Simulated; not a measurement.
# B4, PBE: a self-consistent calculation at fixed positions

Program: an electronic-structure code (development build), plane waves with its own PAW datasets. The cell is a known structure type with other elements put in, then strained and with its atoms displaced. It was generated, and needn't be a real material.

## Input

Lengths are in Å, energies in eV and positions fractional. Keys for the starting density, mixing and convergence are left out.

```yaml
crystal:
  lattice:
    - [0.968533, 1.82852, 0.016043]
    - [-1.107287, 1.90863, -0.035959]
    - [0.168402, -0.037235, 6.929566]
  atoms:
    - { symbol: B, position: [0.938217, 0.035265, 0.006849] }
    - { symbol: B, position: [0.918971, 0.059197, 0.497821] }
    - { symbol: B, position: [0.477026, 0.348138, 0.7467] }
    - { symbol: B, position: [0.494069, 0.700724, 0.266135] }
kpoints:
  mp_grid: { grid: [10, 9, 3], shift: [0.0, 0.0, 0.0] }
magnetization:
  spin_polarized: false
scf:
  occupations: { method: fermi_dirac }
  lower_state_search: "off"
hamiltonian:
  pseudopotentials: { kind: paw }
  xc: pbe
basis:
  ecutwfc: 420
```

## Result

- Free energy: -617.9270 eV per cell, -154.4817 eV per atom (its zero depends on the PAW datasets)
- Energy extrapolated to zero smearing: -617.9097 eV per cell
- Valence electrons: 12
- k-points at the start of the run: 136
- Spin: not polarised

Electrons near each atom are the smooth valence density's integral over a sphere (radii in Å: B 1.15). The spheres may overlap, only waves up to 11 Å⁻¹ are summed, and the values aren't ionic charges.

| Atom | Electrons |
|---|---|
| B 1 | 2.88 |
| B 2 | 3.10 |
| B 3 | 2.96 |
| B 4 | 3.03 |

Long-wave Fourier components of the smooth valence density, as its integral over the cell times exp(-iG·r), in electrons:

| h k l | d, Å | Re | Im |
|---|---|---|---|
| 0 0 1 | 6.923 | -0.32 | -0.13 |
| 0 0 2 | 3.462 | 0.03 | 0.16 |
| 0 0 3 | 2.308 | 0.29 | -0.15 |
| 0 1 0 | 1.870 | 0.36 | -0.19 |
| 1 1 0 | 1.865 | 0.97 | 0.09 |
| 0 1 -1 | 1.828 | -0.57 | 0.12 |
| 1 1 -1 | 1.804 | 0.45 | 0.01 |
| 1 1 1 | 1.797 | -0.60 | 0.04 |
| 0 1 1 | 1.784 | 0.47 | -0.05 |
| 1 0 0 | 1.754 | -0.09 | 0.18 |
| 0 0 4 | 1.731 | 0.72 | -0.08 |
| 1 0 1 | 1.716 | -0.03 | -0.06 |
| 1 0 -1 | 1.686 | 0.07 | -0.01 |
| 0 1 -2 | 1.679 | 0.54 | -0.12 |

This state isn't known to be the ground state.
